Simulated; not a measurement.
# Tm2Br2F4H4, a composed functional: a self-consistent calculation at fixed positions

Program: an electronic-structure code (development build), plane waves with its own PAW datasets. The cell is a known structure type with other elements put in, at an estimated volume. It was generated, and needn't be a real material.

## Input

Lengths are in Å, energies in eV and positions fractional. Keys for the starting density, mixing and convergence are left out.

```yaml
crystal:
  lattice:
    - [6.465526, 0.0, 0.0]
    - [0.0, 3.725369, 0.0]
    - [-1.862341, 0.0, 6.579623]
  atoms:
    - { symbol: Tm, position: [0.28161, 0.25, 0.10881] }
    - { symbol: Tm, position: [0.71839, 0.75, 0.89119] }
    - { symbol: Br, position: [0.2296, 0.75, 0.4254] }
    - { symbol: Br, position: [0.7704, 0.25, 0.5746] }
    - { symbol: F, position: [0.1051, 0.75, 0.9081] }
    - { symbol: F, position: [0.8949, 0.25, 0.0919] }
    - { symbol: H, position: [0.1292, 0.75, 0.7668] }
    - { symbol: H, position: [0.8708, 0.25, 0.2332] }
    - { symbol: F, position: [0.5447, 0.75, 0.1597] }
    - { symbol: F, position: [0.4553, 0.25, 0.8403] }
    - { symbol: H, position: [0.6506, 0.75, 0.3008] }
    - { symbol: H, position: [0.3494, 0.25, 0.6992] }
kpoints:
  mp_grid: { grid: [3, 5, 3], shift: [0.5, 0.5, 0.5] }
magnetization:
  spin_polarized: false
scf:
  occupations: { method: fermi_dirac }
  lower_state_search: "off"
hamiltonian:
  pseudopotentials: { kind: paw }
  xc: { exchange: rpbe, correlation: pbe }
total_charge: 1
basis:
  ecutwfc: 420
```

## Result

- Free energy: -34743.7838 eV per cell, -2895.3153 eV per atom (its zero depends on the PAW datasets)
- Energy extrapolated to zero smearing: -34743.4388 eV per cell
- Valence electrons: 91
- k-points at the start of the run: 15
- Spin: not polarised

Electrons near each atom are the smooth valence density's integral over a sphere (radii in Å: Tm 1.40, Br 1.40, F 0.96, H 0.66). The spheres may overlap, only waves up to 11 Å⁻¹ are summed, and the values aren't ionic charges.

| Atom | Electrons |
|---|---|
| Tm 1 | 20.93 |
| Tm 2 | 20.93 |
| Br 3 | 6.09 |
| Br 4 | 6.09 |
| F 5 | 6.82 |
| F 6 | 6.82 |
| H 7 | 0.86 |
| H 8 | 0.86 |
| F 9 | 6.81 |
| F 10 | 6.81 |
| H 11 | 0.85 |
| H 12 | 0.85 |

Long-wave Fourier components of the smooth valence density, as its integral over the cell times exp(-iG·r), in electrons:

| h k l | d, Å | Re | Im |
|---|---|---|---|
| 0 0 1 | 6.580 | 39.4 | 0.00 |
| 1 0 0 | 6.221 | -8.67 | 0.00 |
| 1 0 -1 | 5.298 | 14.9 | 0.00 |
| 1 0 1 | 4.008 | -22.3 | 0.00 |
| 1 0 -2 | 3.304 | 25.0 | 0.00 |
| 0 0 2 | 3.290 | 8.72 | 0.00 |
| 0 1 1 | 3.242 | -14.6 | 0.00 |
| 0 1 -1 | 3.242 | 14.6 | 0.00 |
| 1 1 0 | 3.196 | -22.2 | 0.00 |
| 1 -1 0 | 3.196 | 22.2 | 0.00 |
| 2 0 -1 | 3.165 | -18.9 | 0.00 |
| 2 0 0 | 3.111 | -24.3 | 0.00 |
| 1 1 -1 | 3.047 | -15.0 | 0.00 |
| 1 -1 -1 | 3.047 | 15.0 | 0.00 |

This state isn't known to be the ground state.
